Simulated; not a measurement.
# O6Ba2MoMn, PBE +U: a self-consistent calculation at fixed positions

Program: an electronic-structure code (development build), plane waves with its own PAW datasets. The cell is strained, with displaced atoms. It was generated, and needn't be a real material.

## Input

Lengths are in Å, energies in eV and positions fractional. Keys for the starting density, mixing and convergence are left out.

```yaml
crystal:
  lattice:
    - [-0.001555, 3.973408, 3.970586]
    - [3.967921, 0.000393, 3.968638]
    - [3.967588, 3.971127, 0.000726]
  atoms:
    - { symbol: O, position: [0.734532, 0.26726, 0.274863] }
    - { symbol: O, position: [0.259961, 0.742759, 0.272611] }
    - { symbol: O, position: [0.256971, 0.748216, 0.743291] }
    - { symbol: O, position: [0.723018, 0.276679, 0.749308] }
    - { symbol: O, position: [0.277302, 0.26315, 0.718057] }
    - { symbol: O, position: [0.7228, 0.743655, 0.280916] }
    - { symbol: Ba, position: [0.249768, 0.249436, 0.239048] }
    - { symbol: Ba, position: [0.745135, 0.746965, 0.767219] }
    - { symbol: Mo, position: [0.49453, 0.499984, 0.507339] }
    - { symbol: Mn, position: [0.99717, 0.006131, 0.007854] }
kpoints:
  mp_grid: { grid: [4, 4, 4], shift: [0.0, 0.0, 0.0] }
magnetization:
  spin_polarized: true
scf:
  occupations: { method: fermi_dirac, width: 0.0257 }
hamiltonian:
  pseudopotentials: { kind: paw }
  xc: pbe
  hubbard:
    projectors: all-electron-ortho-atomic
    sites:
      - { species: Mn, l: d, u: 4.61, j: 0.56 }
      - { species: Mo, l: d, u: 4.62, j: 0.44 }
    double_counting: amf
basis:
  ecutwfc: 420
```

## Result

- Free energy: -24169.0726 eV per cell, -2416.9073 eV per atom (its zero depends on the PAW datasets)
- Energy extrapolated to zero smearing: -24169.0726 eV per cell
- Valence electrons: 85
- k-points at the start of the run: 36
- Spin: collinear
- Total spin moment of the cell: about 1.0 μB

Electrons near each atom are the smooth valence density's integral over a sphere (radii in Å: O 0.95, Ba 1.40, Mo 1.40, Mn 1.40). The spheres may overlap, only waves up to 11 Å⁻¹ are summed, and the values aren't ionic charges. The spin moments are the program's own, from other spheres that don't overlap.

| Atom | Electrons | Spin moment, μB |
|---|---|---|
| O 1 | 5.80 | 0.01 |
| O 2 | 5.79 | 0.01 |
| O 3 | 5.76 | 0.01 |
| O 4 | 5.78 | 0.01 |
| O 5 | 5.82 | 0.01 |
| O 6 | 5.78 | 0.01 |
| Ba 7 | 7.46 | 0.00 |
| Ba 8 | 7.45 | 0.00 |
| Mo 9 | 14.49 | 0.01 |
| Mn 10 | 14.51 | 0.78 |

Long-wave Fourier components of the smooth valence density, as its integral over the cell times exp(-iG·r), in electrons:

| h k l | d, Å | Re | Im |
|---|---|---|---|
| 1 0 0 | 4.586 | -1.87 | -0.22 |
| 1 1 1 | 4.584 | -0.90 | -0.55 |
| 0 1 0 | 4.583 | -0.39 | -0.32 |
| 0 0 1 | 4.583 | -0.75 | -0.06 |
| 1 0 1 | 3.972 | 21.4 | -0.58 |
| 1 1 0 | 3.969 | 21.4 | -0.29 |
| 0 1 1 | 3.969 | 21.1 | -1.84 |
| 2 1 1 | 2.809 | 14.6 | -0.31 |
| 1 -1 0 | 2.808 | 14.6 | -0.61 |
| 1 0 -1 | 2.807 | 14.9 | 1.81 |
| 1 1 2 | 2.807 | 14.4 | 0.61 |
| 0 1 -1 | 2.807 | 14.7 | 0.83 |
| 1 2 1 | 2.806 | 14.4 | -0.79 |
| 2 0 1 | 2.396 | 3.75 | -0.17 |

This state isn't known to be the ground state.
